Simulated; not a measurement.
# Ga2Mn6N2Ge8Tm4Fe8, a composed functional: a self-consistent calculation at fixed positions

Program: an electronic-structure code (development build), plane waves with its own PAW datasets. The cell is a stack of two films. It was generated, and needn't be a real material.

## Input

Lengths are in Å, energies in eV and positions fractional. Keys for the starting density, mixing and convergence are left out.

```yaml
crystal:
  lattice:
    - [3.839801, 0.011665, 0.027576]
    - [0.011665, 3.829273, 0.006338]
    - [0.208627, 0.047946, 28.693409]
  atoms:
    - { symbol: Ga, position: [0.636467, 0.609359, 0.032466] }
    - { symbol: Ga, position: [0.631449, 0.610686, 0.160089] }
    - { symbol: Mn, position: [0.129249, 0.104412, 0.032193] }
    - { symbol: Mn, position: [0.124917, 0.104876, 0.166383] }
    - { symbol: Mn, position: [0.630783, 0.095707, 0.099573] }
    - { symbol: Mn, position: [0.638898, 0.112244, 0.229845] }
    - { symbol: Mn, position: [0.128131, 0.60595, 0.099648] }
    - { symbol: Mn, position: [0.109942, 0.615437, 0.228833] }
    - { symbol: "N", position: [0.120896, 0.099171, 0.10003] }
    - { symbol: "N", position: [0.114947, 0.116277, 0.228229] }
    - { symbol: Ge, position: [0.119811, 0.045695, 0.434787] }
    - { symbol: Ge, position: [0.611394, 0.56762, 0.612109] }
    - { symbol: Ge, position: [0.12726, 0.061775, 0.78801] }
    - { symbol: Ge, position: [0.611525, 0.560529, 0.964874] }
    - { symbol: Ge, position: [0.127766, 0.055354, 0.343582] }
    - { symbol: Ge, position: [0.620637, 0.566416, 0.522411] }
    - { symbol: Ge, position: [0.095856, 0.079678, 0.701601] }
    - { symbol: Ge, position: [0.636351, 0.566436, 0.879272] }
    - { symbol: Tm, position: [0.61138, 0.564563, 0.391179] }
    - { symbol: Tm, position: [0.114818, 0.05261, 0.567386] }
    - { symbol: Tm, position: [0.610041, 0.576769, 0.743034] }
    - { symbol: Tm, position: [0.111834, 0.047067, 0.920453] }
    - { symbol: Fe, position: [0.107481, 0.56154, 0.300582] }
    - { symbol: Fe, position: [0.624723, 0.066488, 0.479442] }
    - { symbol: Fe, position: [0.118209, 0.561401, 0.656648] }
    - { symbol: Fe, position: [0.629296, 0.069536, 0.831192] }
    - { symbol: Fe, position: [0.616309, 0.081626, 0.300877] }
    - { symbol: Fe, position: [0.12126, 0.569882, 0.478942] }
    - { symbol: Fe, position: [0.608645, 0.046162, 0.653755] }
    - { symbol: Fe, position: [0.10553, 0.567292, 0.832616] }
kpoints:
  mp_grid: { grid: [5, 5, 1], shift: [0.5, 0.0, 0.0] }
magnetization:
  spin_polarized: false
scf:
  occupations: { method: fermi_dirac }
  lower_state_search: "off"
hamiltonian:
  pseudopotentials: { kind: paw }
  xc: { exchange: rpbe, correlation: pbe }
basis:
  ecutwfc: 420
```

## Result

- Free energy: -153749.8587 eV per cell, -5124.9953 eV per atom (its zero depends on the PAW datasets)
- Energy extrapolated to zero smearing: -153748.5865 eV per cell
- Valence electrons: 458
- k-points at the start of the run: 13
- Spin: not polarised

Electrons near each atom are the smooth valence density's integral over a sphere (radii in Å: Ga 1.40, Mn 1.40, N 1.02, Ge 1.40, Tm 1.40, Fe 1.40). The spheres may overlap, only waves up to 11 Å⁻¹ are summed, and the values aren't ionic charges.

| Atom | Electrons |
|---|---|
| Ga 1 | 12.72 |
| Ga 2 | 12.33 |
| Mn 3 | 14.58 |
| Mn 4 | 15.58 |
| Mn 5 | 15.27 |
| Mn 6 | 15.49 |
| Mn 7 | 15.28 |
| Mn 8 | 15.43 |
| N 9 | 5.25 |
| N 10 | 5.25 |
| Ge 11 | 13.64 |
| Ge 12 | 13.69 |
| Ge 13 | 13.67 |
| Ge 14 | 13.49 |
| Ge 15 | 13.66 |
| Ge 16 | 13.68 |
| Ge 17 | 13.60 |
| Ge 18 | 13.58 |
| Tm 19 | 20.96 |
| Tm 20 | 20.96 |
| Tm 21 | 20.96 |
| Tm 22 | 20.98 |
| Fe 23 | 16.13 |
| Fe 24 | 16.21 |
| Fe 25 | 16.18 |
| Fe 26 | 16.12 |
| Fe 27 | 16.19 |
| Fe 28 | 16.23 |
| Fe 29 | 16.20 |
| Fe 30 | 16.15 |

Long-wave Fourier components of the smooth valence density, as its integral over the cell times exp(-iG·r), in electrons:

| h k l | d, Å | Re | Im |
|---|---|---|---|
| 0 0 1 | 28.691 | -10.9 | -2.65 |
| 0 0 2 | 14.345 | -14.4 | -6.53 |
| 0 0 3 | 9.564 | -16.7 | -2.64 |
| 0 0 4 | 7.173 | -9.90 | -4.25 |
| 0 0 5 | 5.738 | -20.5 | -25.6 |
| 0 0 6 | 4.782 | 10.1 | 11.3 |
| 0 0 7 | 4.099 | -17.7 | -0.19 |
| 1 0 0 | 3.839 | 11.7 | -3.52 |
| 0 1 0 | 3.829 | 11.4 | -0.01 |
| 1 0 1 | 3.813 | -1.18 | -7.58 |
| 1 0 -1 | 3.798 | 11.3 | 7.09 |
| 0 1 1 | 3.797 | -5.90 | -10.0 |
| 0 1 -1 | 3.794 | 10.2 | 3.87 |
| 1 0 2 | 3.722 | -9.69 | -1.34 |

This state isn't known to be the ground state.
